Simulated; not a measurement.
# Pt2DySi2, LDA: a self-consistent calculation at fixed positions

Program: an electronic-structure code (development build), plane waves with its own PAW datasets. The cell matches entry 1525173 of the Crystallography Open Database, at 1.008 times its volume per atom.

## Input

Lengths are in Å, energies in eV and positions fractional. Keys for the starting density, mixing and convergence are left out.

```yaml
crystal:
  lattice:
    - [-2.0814856, 2.0814856, 4.91796092]
    - [2.0814856, -2.0814856, 4.91796092]
    - [2.0814856, 2.0814856, -4.91796092]
  atoms:
    - { symbol: Pt, position: [0.75, 0.25, 0.5] }
    - { symbol: Pt, position: [0.25, 0.75, 0.5] }
    - { symbol: Dy, position: [0.0, 0.0, 0.0] }
    - { symbol: Si, position: [0.375, 0.375, 0.0] }
    - { symbol: Si, position: [0.625, 0.625, 0.0] }
kpoints:
  mp_grid: { grid: [5, 5, 6], shift: [0.0, 0.0, 0.0] }
magnetization:
  spin_polarized: false
scf:
  occupations: { method: fermi_dirac, width: 0.0789 }
  lower_state_search: "off"
hamiltonian:
  pseudopotentials: { kind: paw }
  xc: lda
basis:
  ecutwfc: 420
```

## Result

- Free energy: -36099.7385 eV per cell, -7219.9477 eV per atom (its zero depends on the PAW datasets)
- Energy extrapolated to zero smearing: -36099.4320 eV per cell
- Valence electrons: 64
- k-points at the start of the run: 48
- Spin: not polarised

Electrons near each atom are the smooth valence density's integral over a sphere (radii in Å: Pt 1.40, Dy 1.40, Si 1.40). The spheres may overlap, only waves up to 11 Å⁻¹ are summed, and the values aren't ionic charges.

| Atom | Electrons |
|---|---|
| Pt 1 | 17.30 |
| Pt 2 | 17.30 |
| Dy 3 | 17.91 |
| Si 4 | 3.88 |
| Si 5 | 3.88 |

Long-wave Fourier components of the smooth valence density, as its integral over the cell times exp(-iG·r), in electrons:

| h k l | d, Å | Re | Im |
|---|---|---|---|
| 1 1 -1 | 4.918 | -13.1 | 0.00 |
| 0 1 0 | 3.834 | 12.1 | 0.00 |
| 0 1 -1 | 3.834 | 12.1 | 0.00 |
| 1 0 0 | 3.834 | 12.1 | 0.00 |
| 1 0 -1 | 3.834 | 12.1 | 0.00 |
| 0 0 1 | 2.944 | -6.87 | 0.00 |
| 1 -1 0 | 2.944 | -6.87 | 0.00 |
| 1 2 -2 | 2.576 | 12.1 | 0.00 |
| 1 2 -1 | 2.576 | 12.1 | 0.00 |
| 2 1 -2 | 2.576 | 12.1 | 0.00 |
| 2 1 -1 | 2.576 | 12.1 | 0.00 |
| 0 2 -1 | 2.526 | 29.1 | 0.00 |
| 1 1 0 | 2.526 | 29.1 | 0.00 |
| 1 1 -2 | 2.526 | 29.1 | 0.00 |

This state isn't known to be the ground state.
